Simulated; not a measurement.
# Cu2F4, r2SCAN: a self-consistent calculation at fixed positions

Program: an electronic-structure code (development build), plane waves with its own PAW datasets. The cell matches entry 1533167 of the Crystallography Open Database, at 1.022 times its volume per atom.

## Input

Lengths are in Å, energies in eV and positions fractional. Keys for the starting density, mixing and convergence are left out.

```yaml
crystal:
  lattice:
    - [3.33365747, 0.0, 0.0]
    - [0.0, 4.60304653, 0.0]
    - [-2.79109439, 0.0, 4.62502913]
  atoms:
    - { symbol: Cu, position: [0.0, 0.0, 0.0], spin: 1.0 }
    - { symbol: Cu, position: [0.0, 0.5, 0.5], spin: -1.0 }
    - { symbol: F, position: [0.2558, 0.2968, 0.2951], spin: 0.0 }
    - { symbol: F, position: [0.7442, 0.7968, 0.2049], spin: 0.0 }
    - { symbol: F, position: [0.7442, 0.7032, 0.7049], spin: 0.0 }
    - { symbol: F, position: [0.2558, 0.2032, 0.7951], spin: 0.0 }
kpoints:
  mp_grid: { grid: [6, 4, 4], shift: [0.5, 0.5, 0.0] }
magnetization:
  spin_polarized: true
scf:
  occupations: { method: fermi_dirac, width: 0.0814 }
hamiltonian:
  pseudopotentials: { kind: paw }
  xc: r2scan
basis:
  ecutwfc: 500
```

## Result

- Free energy: -16500.8450 eV per cell, -2750.1408 eV per atom (its zero depends on the PAW datasets)
- Energy extrapolated to zero smearing: -16500.8449 eV per cell
- Valence electrons: 66
- k-points at the start of the run: 48
- Spin: collinear
- Total spin moment of the cell: about 0.0 μB

Electrons near each atom are the smooth valence density's integral over a sphere (radii in Å: Cu 1.40, F 0.96). The spheres may overlap, only waves up to 11 Å⁻¹ are summed, and the values aren't ionic charges. The spin moments are the program's own, from other spheres that don't overlap.

| Atom | Electrons | Spin moment, μB |
|---|---|---|
| Cu 1 | 18.69 | 0.75 |
| Cu 2 | 18.69 | -0.75 |
| F 3 | 6.74 | 0.00 |
| F 4 | 6.74 | 0.00 |
| F 5 | 6.74 | 0.00 |
| F 6 | 6.74 | 0.00 |

Long-wave Fourier components of the smooth valence density, as its integral over the cell times exp(-iG·r), in electrons:

| h k l | d, Å | Re | Im |
|---|---|---|---|
| 0 1 1 | 3.263 | 31.5 | 0.00 |
| 0 1 -1 | 3.263 | 31.5 | 0.00 |
| 1 0 0 | 2.854 | 27.3 | 0.00 |
| 1 1 -1 | 2.688 | 21.6 | 0.00 |
| 1 -1 -1 | 2.688 | 21.6 | 0.00 |
| 1 0 -2 | 2.555 | 16.6 | 0.00 |
| 1 1 0 | 2.426 | -18.2 | 0.00 |
| 1 -1 0 | 2.426 | 18.2 | 0.00 |
| 0 0 2 | 2.312 | 9.75 | 0.00 |
| 0 2 0 | 2.301 | 9.95 | 0.00 |
| 1 1 -2 | 2.234 | 14.8 | 0.00 |
| 1 -1 -2 | 2.234 | -14.8 | 0.00 |
| 0 1 2 | 2.066 | 8.59 | 0.00 |
| 0 1 -2 | 2.066 | -8.59 | 0.00 |

This state isn't known to be the ground state.
